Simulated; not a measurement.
# F6CrHgLi, r2SCAN: a self-consistent calculation at fixed positions

Program: an electronic-structure code (development build), plane waves with its own PAW datasets. The cell is a crystal's, with a point defect. It was generated, and needn't be a real material.

## Input

Lengths are in Å, energies in eV and positions fractional. Keys for the starting density, mixing and convergence are left out.

```yaml
crystal:
  lattice:
    - [5.329581, -0.010178, -0.01933]
    - [-2.673605, 4.591999, -0.006988]
    - [-0.012048, -3.075767, 4.951323]
  atoms:
    - { symbol: F, position: [0.239427, 0.85142, 0.783084] }
    - { symbol: F, position: [0.938911, 0.162562, 0.777308] }
    - { symbol: F, position: [0.617037, 0.547628, 0.783227] }
    - { symbol: F, position: [0.742096, 0.134954, 0.207117] }
    - { symbol: F, position: [0.068909, 0.830793, 0.202546] }
    - { symbol: F, position: [0.37104, 0.457181, 0.217355] }
    - { symbol: Cr, position: [0.005435, 0.999098, 0.995861] }
    - { symbol: Hg, position: [0.491146, 0.99508, 0.494756] }
    - { symbol: Li, position: [0.405064, 0.70195, 0.996579] }
kpoints:
  mp_grid: { grid: [4, 5, 4], shift: [0.5, 0.5, 0.5] }
magnetization:
  spin_polarized: false
scf:
  occupations: { method: fermi_dirac }
  lower_state_search: "off"
hamiltonian:
  pseudopotentials: { kind: paw }
  xc: r2scan
basis:
  ecutwfc: 500
```

## Result

- Free energy: -22276.5766 eV per cell, -2475.1752 eV per atom (its zero depends on the PAW datasets)
- Energy extrapolated to zero smearing: -22276.3857 eV per cell
- Valence electrons: 79
- k-points at the start of the run: 40
- Spin: not polarised

Electrons near each atom are the smooth valence density's integral over a sphere (radii in Å: F 0.96, Cr 1.40, Hg 1.40, Li 1.40). The spheres may overlap, only waves up to 11 Å⁻¹ are summed, and the values aren't ionic charges.

| Atom | Electrons |
|---|---|
| F 1 | 6.72 |
| F 2 | 6.71 |
| F 3 | 6.74 |
| F 4 | 6.72 |
| F 5 | 6.71 |
| F 6 | 6.73 |
| Cr 7 | 13.86 |
| Hg 8 | 18.33 |
| Li 9 | 3.69 |

Long-wave Fourier components of the smooth valence density, as its integral over the cell times exp(-iG·r), in electrons:

| h k l | d, Å | Re | Im |
|---|---|---|---|
| 0 0 1 | 4.940 | 6.18 | 0.06 |
| 1 -1 0 | 4.410 | -2.33 | 1.61 |
| 0 1 -1 | 4.391 | -1.88 | 2.39 |
| 1 0 0 | 4.381 | -3.68 | -3.02 |
| 1 0 -1 | 3.926 | 25.5 | -2.14 |
| 1 -1 1 | 3.913 | 26.2 | 3.13 |
| 0 1 0 | 3.888 | 26.7 | 3.12 |
| 1 -1 -1 | 2.893 | 19.6 | -0.19 |
| 0 1 -2 | 2.893 | 20.1 | 1.76 |
| 1 0 1 | 2.872 | 19.1 | 0.56 |
| 2 -1 0 | 2.665 | 8.51 | -1.38 |
| 1 -2 1 | 2.657 | 5.17 | -0.11 |
| 1 1 -1 | 2.648 | 5.10 | -1.23 |
| 1 0 -2 | 2.503 | -5.54 | -0.12 |

This state isn't known to be the ground state.
